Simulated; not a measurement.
# F4Cs2Ag, a composed functional: a self-consistent calculation at fixed positions

Program: an electronic-structure code (development build), plane waves with its own PAW datasets. The cell is a known structure type with other elements put in, at an estimated volume, with no exact symmetry. It was generated, and needn't be a real material.

## Input

Lengths are in Å, energies in eV and positions fractional. Keys for the starting density, mixing and convergence are left out.

```yaml
crystal:
  lattice:
    - [0.00730259, 4.52223334, -0.00138149]
    - [4.51933292, 0.00730259, 0.00506007]
    - [2.25548056, 2.26690841, -7.00442465]
  atoms:
    - { symbol: F, position: [0.168428, 0.16422, 0.673205] }
    - { symbol: F, position: [0.863435, 0.850296, 0.287338] }
    - { symbol: Cs, position: [0.359361, 0.339806, 0.276604] }
    - { symbol: Cs, position: [0.586611, 0.632555, 0.742476] }
    - { symbol: F, position: [0.552066, 0.01674, 0.995964] }
    - { symbol: F, position: [0.999876, 0.506412, 0.992475] }
    - { symbol: Ag, position: [0.972068, 0.035831, 0.027511] }
kpoints:
  mp_grid: { grid: [4, 4, 3], shift: [0.0, 0.0, 0.5] }
magnetization:
  spin_polarized: false
scf:
  occupations: { method: fermi_dirac }
  lower_state_search: "off"
hamiltonian:
  pseudopotentials: { kind: paw }
  xc: { exchange: { rpw86: 0.48, b88: 0.52 }, correlation: lda }
basis:
  ecutwfc: 420
```

## Result

- Free energy: -22509.5229 eV per cell, -3215.6461 eV per atom (its zero depends on the PAW datasets)
- Energy extrapolated to zero smearing: -22509.4749 eV per cell
- Valence electrons: 65
- k-points at the start of the run: 26
- Spin: not polarised

Electrons near each atom are the smooth valence density's integral over a sphere (radii in Å: F 0.96, Cs 1.40, Ag 1.40). The spheres may overlap, only waves up to 11 Å⁻¹ are summed, and the values aren't ionic charges.

| Atom | Electrons |
|---|---|
| F 1 | 6.66 |
| F 2 | 6.77 |
| Cs 3 | 6.73 |
| Cs 4 | 6.73 |
| F 5 | 6.74 |
| F 6 | 6.73 |
| Ag 7 | 18.39 |

Long-wave Fourier components of the smooth valence density, as its integral over the cell times exp(-iG·r), in electrons:

| h k l | d, Å | Re | Im |
|---|---|---|---|
| 0 0 1 | 7.006 | 24.4 | -2.86 |
| 1 0 1 | 4.304 | 16.8 | 1.79 |
| 0 1 0 | 4.304 | 15.6 | -4.68 |
| 1 0 0 | 4.303 | 15.0 | 2.59 |
| 0 1 1 | 4.298 | 14.0 | -5.97 |
| 0 0 2 | 3.503 | 8.42 | -5.20 |
| 0 1 -1 | 3.252 | 8.03 | 1.82 |
| 1 0 2 | 3.250 | 8.27 | -1.48 |
| 1 0 -1 | 3.248 | 6.87 | 9.84 |
| 0 1 2 | 3.244 | 5.50 | -10.1 |
| 1 1 1 | 3.202 | 20.0 | 0.39 |
| 1 -1 0 | 3.192 | 18.8 | 6.00 |
| 1 1 0 | 2.913 | -2.46 | 2.33 |
| 1 1 2 | 2.911 | -3.72 | -3.48 |

This state isn't known to be the ground state.
